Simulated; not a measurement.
# RhO, a composed functional: a self-consistent calculation at fixed positions

Program: an electronic-structure code (development build), plane waves with its own PAW datasets. The cell is a known structure type with other elements put in, then strained and with its atoms displaced. It was generated, and needn't be a real material.

## Input

Lengths are in Å, energies in eV and positions fractional. Keys for the starting density, mixing and convergence are left out.

```yaml
crystal:
  lattice:
    - [-0.004383, 2.066166, 2.002087]
    - [2.113738, -0.022406, 2.02011]
    - [2.086341, 2.056792, 0.004991]
  atoms:
    - { symbol: Rh, position: [0.989338, 0.982855, 0.018527], spin: 1.0 }
    - { symbol: O, position: [0.488974, 0.502118, 0.512119] }
kpoints:
  mp_grid: { grid: [7, 7, 7], shift: [0, 0, 0] }
magnetization:
  spin_polarized: true
scf:
  occupations: { method: fermi_dirac }
hamiltonian:
  pseudopotentials: { kind: paw }
  xc: { exchange: pbesol, correlation: pbesol, exx: { coeff: 0.371 } }
basis:
  ecutwfc: 420
```

## Result

- Free energy: -6928.3458 eV per cell, -3464.1729 eV per atom (its zero depends on the PAW datasets)
- Energy extrapolated to zero smearing: -6928.3452 eV per cell
- Valence electrons: 23
- k-points at the start of the run: 172
- Spin: collinear
- Total spin moment of the cell: about 0.9 μB

Electrons near each atom are the smooth valence density's integral over a sphere (radii in Å: Rh 1.40, O 0.95). The spheres may overlap, only waves up to 11 Å⁻¹ are summed, and the values aren't ionic charges. The spin moments are the program's own, from other spheres that don't overlap.

| Atom | Electrons | Spin moment, μB |
|---|---|---|
| Rh 1 | 16.92 | 0.67 |
| O 2 | 5.92 | 0.08 |

Long-wave Fourier components of the smooth valence density, as its integral over the cell times exp(-iG·r), in electrons:

| h k l | d, Å | Re | Im |
|---|---|---|---|
| 0 1 0 | 2.405 | 4.88 | 0.99 |
| 1 0 0 | 2.376 | 4.84 | 0.32 |
| 1 1 1 | 2.371 | 4.82 | 0.57 |
| 0 0 1 | 2.363 | 4.77 | -0.71 |
| 0 1 1 | 2.102 | 10.4 | -0.35 |
| 1 0 1 | 2.072 | 10.2 | -0.37 |
| 1 1 0 | 2.009 | 9.74 | 1.36 |
| 1 -1 0 | 1.487 | 5.47 | 0.00 |
| 1 1 2 | 1.465 | 5.25 | -0.37 |
| 1 2 1 | 1.460 | 5.24 | 0.53 |
| 0 1 -1 | 1.447 | 5.15 | 0.90 |
| 1 0 -1 | 1.444 | 5.06 | 0.88 |
| 2 1 1 | 1.438 | 5.13 | 0.52 |
| 0 2 1 | 1.270 | 1.05 | 0.34 |

This state isn't known to be the ground state.
